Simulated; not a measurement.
# SbSe4Na3P, r2SCAN: a self-consistent calculation at fixed positions

Program: an electronic-structure code (development build), plane waves with its own PAW datasets. The cell is a crystal's, with a point defect. It was generated, and needn't be a real material.

## Input

Lengths are in Å, energies in eV and positions fractional. Keys for the starting density, mixing and convergence are left out.

```yaml
crystal:
  lattice:
    - [-3.759681, 3.705589, 3.764948]
    - [3.760465, -3.723321, 3.783463]
    - [3.796216, 3.759856, -3.782679]
  atoms:
    - { symbol: Sb, position: [0.040343, 0.989583, 0.024538] }
    - { symbol: Se, position: [0.376332, 0.384017, 0.379604] }
    - { symbol: Se, position: [0.620166, 0.978346, 0.012791] }
    - { symbol: Se, position: [0.015479, 0.996141, 0.620016] }
    - { symbol: Se, position: [0.021024, 0.655206, 0.985371] }
    - { symbol: Na, position: [0.998024, 0.544103, 0.537093] }
    - { symbol: Na, position: [0.47415, 0.989156, 0.491344] }
    - { symbol: Na, position: [0.518219, 0.516254, 0.006215] }
    - { symbol: P, position: [0.978091, 0.344278, 0.089738] }
kpoints:
  mp_grid: { grid: [4, 4, 4], shift: [0.0, 0.0, 0.5] }
magnetization:
  spin_polarized: false
scf:
  occupations: { method: fermi_dirac, width: 0.0124 }
  lower_state_search: "off"
hamiltonian:
  pseudopotentials: { kind: paw }
  xc: r2scan
basis:
  ecutwfc: 500
```

## Result

- Free energy: -33636.3298 eV per cell, -3737.3700 eV per atom (its zero depends on the PAW datasets)
- Energy extrapolated to zero smearing: -33636.3280 eV per cell
- Valence electrons: 111
- k-points at the start of the run: 32
- Spin: not polarised

Electrons near each atom are the smooth valence density's integral over a sphere (radii in Å: Sb 1.40, Se 1.40, Na 1.40, P 1.39). The spheres may overlap, only waves up to 11 Å⁻¹ are summed, and the values aren't ionic charges.

| Atom | Electrons |
|---|---|
| Sb 1 | 13.78 |
| Se 2 | 15.17 |
| Se 3 | 15.06 |
| Se 4 | 15.04 |
| Se 5 | 15.72 |
| Na 6 | 8.33 |
| Na 7 | 8.18 |
| Na 8 | 8.20 |
| P 9 | 4.74 |

Long-wave Fourier components of the smooth valence density, as its integral over the cell times exp(-iG·r), in electrons:

| h k l | d, Å | Re | Im |
|---|---|---|---|
| 0 1 0 | 5.341 | 12.4 | 5.81 |
| 1 0 -1 | 5.340 | 12.6 | -2.02 |
| 0 0 1 | 5.337 | 14.8 | -2.50 |
| 0 1 -1 | 5.320 | 14.9 | 3.97 |
| 1 0 0 | 5.295 | 15.4 | -6.23 |
| 1 -1 0 | 5.285 | 11.5 | -4.78 |
| 1 -1 -1 | 3.778 | -8.67 | 4.27 |
| 1 1 -1 | 3.774 | -2.00 | -1.66 |
| 1 -1 1 | 3.733 | -0.67 | -0.01 |
| 1 0 -2 | 3.090 | -2.93 | 26.4 |
| 1 1 -2 | 3.086 | 3.12 | 23.3 |
| 0 1 1 | 3.086 | -3.47 | 23.1 |
| 1 1 0 | 3.077 | -0.86 | 22.1 |
| 0 2 -1 | 3.076 | -10.3 | -17.2 |

This state isn't known to be the ground state.
